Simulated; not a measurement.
# OMg, PBE: a self-consistent calculation at fixed positions

Program: an electronic-structure code (development build), plane waves with its own PAW datasets. The cell is a known structure type with other elements put in, then strained and with its atoms displaced. It was generated, and needn't be a real material.

## Input

Lengths are in Å, energies in eV and positions fractional. Keys for the starting density, mixing and convergence are left out.

```yaml
crystal:
  lattice:
    - [2.913425, -0.011895, 0.002537]
    - [-0.011895, 2.913664, -0.008718]
    - [0.002537, -0.008718, 2.872368]
  atoms:
    - { symbol: O, position: [0.513253, 0.55362, 0.487849] }
    - { symbol: Mg, position: [0.011961, 0.023193, 0.033803] }
kpoints:
  mp_grid: { grid: [6, 6, 6], shift: [0.5, 0.0, 0.0] }
magnetization:
  spin_polarized: false
scf:
  occupations: { method: methfessel_paxton, width: 0.2727 }
  lower_state_search: "off"
hamiltonian:
  pseudopotentials: { kind: paw }
  xc: pbe
basis:
  ecutwfc: 420
```

## Result

- Free energy: -2492.1981 eV per cell, -1246.0990 eV per atom (its zero depends on the PAW datasets)
- Energy extrapolated to zero smearing: -2492.1982 eV per cell
- Valence electrons: 16
- k-points at the start of the run: 108
- Spin: not polarised

Electrons near each atom are the smooth valence density's integral over a sphere (radii in Å: O 0.95, Mg 1.40). The spheres may overlap, only waves up to 11 Å⁻¹ are summed, and the values aren't ionic charges.

| Atom | Electrons |
|---|---|
| O 1 | 5.55 |
| Mg 2 | 8.79 |

Long-wave Fourier components of the smooth valence density, as its integral over the cell times exp(-iG·r), in electrons:

| h k l | d, Å | Re | Im |
|---|---|---|---|
| 0 1 0 | 2.914 | 2.67 | 0.48 |
| 1 0 0 | 2.913 | 2.48 | -0.15 |
| 0 0 1 | 2.872 | 2.35 | -1.82 |
| 1 -1 0 | 2.069 | 8.88 | 1.19 |
| 1 1 0 | 2.052 | 8.52 | -2.53 |
| 0 1 -1 | 2.052 | 8.66 | -0.83 |
| 1 0 1 | 2.047 | 8.67 | -1.69 |
| 1 0 -1 | 2.044 | 8.80 | 0.32 |
| 0 1 1 | 2.039 | 8.41 | -2.83 |
| 1 -1 1 | 1.683 | 3.01 | -1.43 |
| 1 -1 -1 | 1.674 | 2.77 | 1.04 |
| 1 1 -1 | 1.672 | 3.21 | 0.98 |
| 1 1 1 | 1.667 | 2.60 | -1.41 |
| 0 2 0 | 1.457 | 5.51 | -2.27 |

This state isn't known to be the ground state.
